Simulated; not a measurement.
# Pb2Ti4O8, r2SCAN: a self-consistent calculation at fixed positions

Program: an electronic-structure code (development build), plane waves with its own PAW datasets. The cell is a known structure type with other elements put in, at an estimated volume. It was generated, and needn't be a real material.

## Input

Lengths are in Å, energies in eV and positions fractional. Keys for the starting density, mixing and convergence are left out.

```yaml
crystal:
  lattice:
    - [-8.50174543, 0.0, 0.0]
    - [0.0, 0.0, 5.17540645]
    - [0.0, 4.67174657, 2.58770373]
  atoms:
    - { symbol: Pb, position: [0.75, 0.9697, 0.0564] }
    - { symbol: Pb, position: [0.25, 0.0261, 0.9436] }
    - { symbol: Ti, position: [0.9476, 0.2871, 0.3452] }
    - { symbol: Ti, position: [0.0524, 0.6323, 0.6548] }
    - { symbol: Ti, position: [0.5524, 0.2871, 0.3452] }
    - { symbol: Ti, position: [0.4476, 0.6323, 0.6548] }
    - { symbol: O, position: [0.9405, 0.631, 0.3652] }
    - { symbol: O, position: [0.0595, 0.9962, 0.6348] }
    - { symbol: O, position: [0.5595, 0.631, 0.3652] }
    - { symbol: O, position: [0.4405, 0.9962, 0.6348] }
    - { symbol: O, position: [0.0, 0.3257, 0.0] }
    - { symbol: O, position: [0.5, 0.3257, 0.0] }
    - { symbol: O, position: [0.75, 0.1309, 0.3812] }
    - { symbol: O, position: [0.25, 0.5121, 0.6188] }
kpoints:
  mp_grid: { grid: [2, 4, 4], shift: [0.5, 0.0, 0.0] }
magnetization:
  spin_polarized: false
scf:
  occupations: { method: fermi_dirac }
  lower_state_search: "off"
hamiltonian:
  pseudopotentials: { kind: paw }
  xc: r2scan
basis:
  ecutwfc: 500
```

## Result

- Free energy: -38419.3709 eV per cell, -2744.2408 eV per atom (its zero depends on the PAW datasets)
- Energy extrapolated to zero smearing: -38419.1782 eV per cell
- Valence electrons: 124
- k-points at the start of the run: 7
- Spin: not polarised

Electrons near each atom are the smooth valence density's integral over a sphere (radii in Å: Pb 1.40, Ti 1.40, O 0.95). The spheres may overlap, only waves up to 11 Å⁻¹ are summed, and the values aren't ionic charges.

| Atom | Electrons |
|---|---|
| Pb 1 | 11.94 |
| Pb 2 | 11.94 |
| Ti 3 | 12.52 |
| Ti 4 | 12.52 |
| Ti 5 | 12.52 |
| Ti 6 | 12.52 |
| O 7 | 5.84 |
| O 8 | 5.84 |
| O 9 | 5.84 |
| O 10 | 5.84 |
| O 11 | 5.83 |
| O 12 | 5.83 |
| O 13 | 5.84 |
| O 14 | 5.84 |

Long-wave Fourier components of the smooth valence density, as its integral over the cell times exp(-iG·r), in electrons:

| h k l | d, Å | Re | Im |
|---|---|---|---|
| 0 0 1 | 4.672 | -12.9 | 0.00 |
| 0 1 1 | 4.527 | 0.15 | -8.94 |
| 0 1 0 | 4.527 | 0.15 | -8.94 |
| 2 0 0 | 4.251 | 24.0 | 0.00 |
| 1 0 1 | 4.094 | 28.7 | 0.00 |
| 1 0 -1 | 4.094 | -28.7 | 0.00 |
| 1 1 1 | 3.996 | -7.84 | -4.78 |
| 1 -1 -1 | 3.996 | 7.84 | -4.78 |
| 1 1 0 | 3.996 | 7.84 | 4.78 |
| 1 -1 0 | 3.996 | -7.84 | 4.78 |
| 2 0 1 | 3.144 | -21.1 | 0.00 |
| 2 0 -1 | 3.144 | -21.1 | 0.00 |
| 2 1 1 | 3.099 | -26.4 | -3.04 |
| 2 -1 -1 | 3.099 | -26.4 | 3.04 |

This state isn't known to be the ground state.
